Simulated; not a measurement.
# Bi16Rh7, r2SCAN: a self-consistent calculation at fixed positions

Program: an electronic-structure code (development build), plane waves with its own PAW datasets. The cell is a crystal's, with a point defect. It was generated, and needn't be a real material.

## Input

Lengths are in Å, energies in eV and positions fractional. Keys for the starting density, mixing and convergence are left out.

```yaml
crystal:
  lattice:
    - [6.949913, 6.753943, -0.088603]
    - [-6.944198, 6.748122, 0.042008]
    - [-3.310149, -0.022489, 6.347104]
  atoms:
    - { symbol: Bi, position: [0.369658, 0.980561, 0.189224] }
    - { symbol: Bi, position: [0.817179, 0.506221, 0.158324] }
    - { symbol: Bi, position: [0.747842, 0.119291, 0.329253] }
    - { symbol: Bi, position: [0.243807, 0.597576, 0.317807] }
    - { symbol: Bi, position: [0.115254, 0.475748, 0.859562] }
    - { symbol: Bi, position: [0.636443, 0.997882, 0.80076] }
    - { symbol: Bi, position: [0.721854, 0.397951, 0.651956] }
    - { symbol: Bi, position: [0.258439, 0.90325, 0.643197] }
    - { symbol: Bi, position: [0.39813, 0.216911, 0.36353] }
    - { symbol: Bi, position: [0.907715, 0.728388, 0.364744] }
    - { symbol: Bi, position: [0.954056, 0.130125, 0.114533] }
    - { symbol: Bi, position: [0.49472, 0.660525, 0.123936] }
    - { symbol: Bi, position: [0.080318, 0.270163, 0.58028] }
    - { symbol: Bi, position: [0.604827, 0.783168, 0.639885] }
    - { symbol: Bi, position: [0.523548, 0.34519, 0.852099] }
    - { symbol: Bi, position: [0.002307, 0.839882, 0.848207] }
    - { symbol: Rh, position: [0.632262, 0.354715, 0.283162] }
    - { symbol: Rh, position: [0.144481, 0.894626, 0.264421] }
    - { symbol: Rh, position: [0.111086, 0.385133, 0.186831] }
    - { symbol: Rh, position: [0.621642, 0.875702, 0.239453] }
    - { symbol: Rh, position: [0.844449, 0.146062, 0.703615] }
    - { symbol: Rh, position: [0.384939, 0.634793, 0.737835] }
    - { symbol: Rh, position: [0.88295, 0.634351, 0.7923] }
kpoints:
  mp_grid: { grid: [2, 2, 3], shift: [0.5, 0.0, 0.5] }
magnetization:
  spin_polarized: false
scf:
  occupations: { method: fermi_dirac, width: 0.015 }
  lower_state_search: "off"
hamiltonian:
  pseudopotentials: { kind: paw }
  xc: r2scan
basis:
  ecutwfc: 500
```

## Result

- Free energy: -243480.4238 eV per cell, -10586.1054 eV per atom (its zero depends on the PAW datasets)
- Energy extrapolated to zero smearing: -243480.4165 eV per cell
- Valence electrons: 359
- k-points at the start of the run: 6
- Spin: not polarised

Electrons near each atom are the smooth valence density's integral over a sphere (radii in Å: Bi 1.40, Rh 1.40). The spheres may overlap, only waves up to 11 Å⁻¹ are summed, and the values aren't ionic charges.

| Atom | Electrons |
|---|---|
| Bi 1 | 13.02 |
| Bi 2 | 12.95 |
| Bi 3 | 13.07 |
| Bi 4 | 12.83 |
| Bi 5 | 13.16 |
| Bi 6 | 12.97 |
| Bi 7 | 13.01 |
| Bi 8 | 12.89 |
| Bi 9 | 12.86 |
| Bi 10 | 12.83 |
| Bi 11 | 12.92 |
| Bi 12 | 12.90 |
| Bi 13 | 12.80 |
| Bi 14 | 13.03 |
| Bi 15 | 12.89 |
| Bi 16 | 12.97 |
| Rh 17 | 16.59 |
| Rh 18 | 16.43 |
| Rh 19 | 16.62 |
| Rh 20 | 16.39 |
| Rh 21 | 16.46 |
| Rh 22 | 16.23 |
| Rh 23 | 16.54 |

Long-wave Fourier components of the smooth valence density, as its integral over the cell times exp(-iG·r), in electrons:

| h k l | d, Å | Re | Im |
|---|---|---|---|
| 0 1 0 | 9.087 | -6.43 | 9.48 |
| 1 0 0 | 9.065 | 4.59 | 23.4 |
| 1 1 0 | 6.751 | 12.6 | -4.58 |
| 1 0 -1 | 6.335 | 23.7 | -7.60 |
| 0 0 1 | 6.316 | -4.37 | -17.8 |
| 0 1 1 | 6.302 | -25.2 | -4.00 |
| 1 -1 0 | 6.130 | -25.2 | 12.2 |
| 1 -1 -1 | 6.045 | 17.3 | 3.26 |
| 1 1 -1 | 4.628 | 0.04 | -9.01 |
| 1 1 1 | 4.596 | -11.5 | 12.9 |
| 0 2 0 | 4.543 | -6.16 | 17.4 |
| 2 0 0 | 4.533 | 2.73 | -16.8 |
| 2 0 -1 | 4.513 | 57.2 | -10.4 |
| 0 1 -1 | 4.509 | -1.91 | 18.3 |

This state isn't known to be the ground state.
